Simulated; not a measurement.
# PdIr3N, a composed functional: a self-consistent calculation at fixed positions

Program: an electronic-structure code (development build), plane waves with its own PAW datasets. The cell is a known structure type with other elements put in, then strained and with its atoms displaced. It was generated, and needn't be a real material.

## Input

Lengths are in Å, energies in eV and positions fractional. Keys for the starting density, mixing and convergence are left out.

```yaml
crystal:
  lattice:
    - [3.847783, -0.016716, 0.047077]
    - [-0.016716, 3.93297, 0.152221]
    - [0.047077, 0.152221, 3.94954]
  atoms:
    - { symbol: Pd, position: [0.993278, 0.999211, 0.99309], spin: 1.0 }
    - { symbol: Ir, position: [0.999376, 0.496572, 0.507198], spin: 1.0 }
    - { symbol: Ir, position: [0.495093, 0.001705, 0.499867], spin: 1.0 }
    - { symbol: Ir, position: [0.489703, 0.499467, 0.004287], spin: 1.0 }
    - { symbol: "N", position: [0.50191, 0.494737, 0.503752] }
kpoints:
  mp_grid: { grid: [3, 3, 3], shift: [0, 0, 0] }
magnetization:
  spin_polarized: true
scf:
  occupations: { method: fermi_dirac, width: 0.056 }
hamiltonian:
  pseudopotentials: { kind: paw }
  xc:
    exchange: pbe
    correlation: pbe
    exx: { coeff: 0.121, omega: 0.168 }
basis:
  ecutwfc: 420
```

## Result

The hybrid ran on the mesh above. Its free energy and density were then corrected to a 5×5×5 mesh, by adding the change that a PBE run showed between the two meshes.

- Free energy: -43161.7949 eV per cell, -8632.3590 eV per atom (its zero depends on the PAW datasets)
- Valence electrons: 74
- k-points at the start of the run: 14
- Spin: collinear
- Total spin moment of the cell: about -0.4 μB

Electrons near each atom are the smooth valence density's integral over a sphere (radii in Å: Pd 1.40, Ir 1.40, N 1.02). The spheres may overlap, only waves up to 11 Å⁻¹ are summed, and the values aren't ionic charges. The spin moments are the program's own, from other spheres that don't overlap.

| Atom | Electrons | Spin moment, μB |
|---|---|---|
| Pd 1 | 17.64 | -0.11 |
| Ir 2 | 16.68 | -0.13 |
| Ir 3 | 16.56 | -0.04 |
| Ir 4 | 16.54 | -0.04 |
| N 5 | 5.67 | -0.02 |

Long-wave Fourier components of the smooth valence density, as its integral over the cell times exp(-iG·r), in electrons:

| h k l | d, Å | Re | Im |
|---|---|---|---|
| 0 0 1 | 3.940 | -2.16 | 0.90 |
| 0 1 0 | 3.924 | -2.14 | -0.50 |
| 1 0 0 | 3.847 | -2.08 | -0.48 |
| 0 1 1 | 2.894 | 4.81 | 0.68 |
| 1 0 1 | 2.787 | 4.70 | 1.15 |
| 1 -1 0 | 2.761 | 4.69 | 0.60 |
| 1 1 0 | 2.733 | 4.67 | 0.77 |
| 1 0 -1 | 2.719 | 4.72 | -0.98 |
| 0 1 -1 | 2.679 | 4.63 | 0.18 |
| 1 1 1 | 2.325 | 28.3 | 1.13 |
| 1 -1 -1 | 2.301 | 27.9 | 1.13 |
| 1 -1 1 | 2.223 | 26.5 | 0.96 |
| 1 1 -1 | 2.174 | 25.7 | 1.14 |
| 0 0 2 | 1.970 | 25.8 | -0.26 |

This state isn't known to be the ground state.
